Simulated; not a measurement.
# O6WSr2Ru, a composed functional: a self-consistent calculation at fixed positions

Program: an electronic-structure code (development build), plane waves with its own PAW datasets. The cell is a known structure type with other elements put in, then strained and with its atoms displaced. It was generated, and needn't be a real material.

## Input

Lengths are in Å, energies in eV and positions fractional. Keys for the starting density, mixing and convergence are left out.

```yaml
crystal:
  lattice:
    - [0.055122, 4.007989, 4.090874]
    - [3.905456, 0.02576, 4.120235]
    - [3.978997, 4.110892, -0.047781]
  atoms:
    - { symbol: O, position: [0.731133, 0.233271, 0.284529] }
    - { symbol: O, position: [0.297125, 0.699367, 0.267346] }
    - { symbol: O, position: [0.274813, 0.728385, 0.748044] }
    - { symbol: O, position: [0.763088, 0.198535, 0.760999] }
    - { symbol: O, position: [0.256082, 0.234946, 0.754006] }
    - { symbol: O, position: [0.751024, 0.715583, 0.29591] }
    - { symbol: W, position: [0.041365, 0.960571, 0.995607] }
    - { symbol: Sr, position: [0.247065, 0.241261, 0.252323] }
    - { symbol: Sr, position: [0.736494, 0.769196, 0.756417] }
    - { symbol: Ru, position: [0.554626, 0.487229, 0.490032] }
kpoints:
  mp_grid: { grid: [4, 4, 4], shift: [0.5, 0.5, 0.0] }
magnetization:
  spin_polarized: false
scf:
  occupations: { method: gaussian, width: 0.0178 }
  lower_state_search: "off"
hamiltonian:
  pseudopotentials: { kind: paw }
  xc: { exchange: rpbe, correlation: vwn5 }
basis:
  ecutwfc: 420
```

## Result

- Free energy: -27075.8301 eV per cell, -2707.5830 eV per atom (its zero depends on the PAW datasets)
- Energy extrapolated to zero smearing: -27075.8301 eV per cell
- Valence electrons: 86
- k-points at the start of the run: 32
- Spin: not polarised

Electrons near each atom are the smooth valence density's integral over a sphere (radii in Å: O 0.95, W 1.40, Sr 1.40, Ru 1.40). The spheres may overlap, only waves up to 11 Å⁻¹ are summed, and the values aren't ionic charges.

| Atom | Electrons |
|---|---|
| O 1 | 5.80 |
| O 2 | 5.75 |
| O 3 | 5.84 |
| O 4 | 5.78 |
| O 5 | 5.71 |
| O 6 | 5.86 |
| W 7 | 12.65 |
| Sr 8 | 8.02 |
| Sr 9 | 8.04 |
| Ru 10 | 16.43 |

Long-wave Fourier components of the smooth valence density, as its integral over the cell times exp(-iG·r), in electrons:

| h k l | d, Å | Re | Im |
|---|---|---|---|
| 0 0 1 | 4.737 | -5.03 | -0.14 |
| 1 1 1 | 4.665 | -3.76 | 2.51 |
| 0 1 0 | 4.620 | -2.22 | 1.26 |
| 1 0 0 | 4.577 | -5.21 | 1.85 |
| 1 1 0 | 4.129 | 18.8 | -2.40 |
| 1 0 1 | 4.044 | 18.6 | -6.02 |
| 0 1 1 | 3.913 | 18.4 | 7.06 |
| 0 1 -1 | 2.917 | 17.2 | -2.70 |
| 2 1 1 | 2.862 | 14.6 | -4.57 |
| 1 1 2 | 2.859 | 15.7 | -1.54 |
| 1 0 -1 | 2.846 | 15.1 | -7.63 |
| 1 2 1 | 2.834 | 14.9 | 1.17 |
| 1 -1 0 | 2.768 | 14.7 | -2.29 |
| 1 1 -1 | 2.496 | -1.05 | 2.58 |

This state isn't known to be the ground state.
